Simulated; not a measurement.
# TiAu, a composed functional: a self-consistent calculation at fixed positions

Program: an electronic-structure code (development build), plane waves with its own PAW datasets. The cell is a known structure type with other elements put in, then strained and with its atoms displaced. It was generated, and needn't be a real material.

## Input

Lengths are in Å, energies in eV and positions fractional. Keys for the starting density, mixing and convergence are left out.

```yaml
crystal:
  lattice:
    - [2.640637, -0.068879, 0.011059]
    - [-0.068879, 2.784706, 0.025883]
    - [0.013529, 0.031665, 3.453076]
  atoms:
    - { symbol: Ti, position: [0.018671, 0.001973, 0.989373], spin: 1.0 }
    - { symbol: Au, position: [0.469941, 0.50485, 0.514161] }
kpoints:
  mp_grid: { grid: [7, 6, 5], shift: [0, 0, 0] }
magnetization:
  spin_polarized: true
scf:
  occupations: { method: fermi_dirac, width: 0.0418 }
hamiltonian:
  pseudopotentials: { kind: paw }
  xc:
    exchange: hjs_pbesol
    correlation: pbesol
    exx: { coeff: 0.331, omega: 0.24 }
basis:
  ecutwfc: 420
```

## Result

- Free energy: -15541.4749 eV per cell, -7770.7374 eV per atom (its zero depends on the PAW datasets)
- Energy extrapolated to zero smearing: -15541.4729 eV per cell
- Valence electrons: 31
- k-points at the start of the run: 106
- Spin: collinear
- Total spin moment of the cell: about 1.0 μB

Electrons near each atom are the smooth valence density's integral over a sphere (radii in Å: Ti 1.40, Au 1.40). The spheres may overlap, only waves up to 11 Å⁻¹ are summed, and the values aren't ionic charges. The spin moments are the program's own, from other spheres that don't overlap.

| Atom | Electrons | Spin moment, μB |
|---|---|---|
| Ti 1 | 11.74 | 0.63 |
| Au 2 | 18.71 | 0.10 |

Long-wave Fourier components of the smooth valence density, as its integral over the cell times exp(-iG·r), in electrons:

| h k l | d, Å | Re | Im |
|---|---|---|---|
| 0 0 1 | 3.453 | -4.84 | 1.72 |
| 0 1 0 | 2.782 | -4.09 | 0.25 |
| 1 0 0 | 2.638 | -3.73 | -2.72 |
| 0 1 1 | 2.186 | 13.4 | -0.67 |
| 0 1 -1 | 2.147 | 13.0 | 0.05 |
| 1 0 1 | 2.105 | 12.7 | 0.51 |
| 1 0 -1 | 2.087 | 12.2 | 1.15 |
| 1 -1 0 | 1.965 | 11.2 | 0.99 |
| 1 1 0 | 1.867 | 10.4 | 0.42 |
| 0 0 2 | 1.726 | 9.01 | -0.42 |
| 1 -1 -1 | 1.712 | -1.12 | -2.21 |
| 1 -1 1 | 1.703 | -1.24 | -0.80 |
| 1 1 1 | 1.655 | -1.14 | -0.56 |
| 1 1 -1 | 1.630 | -0.99 | -1.80 |

This state isn't known to be the ground state.
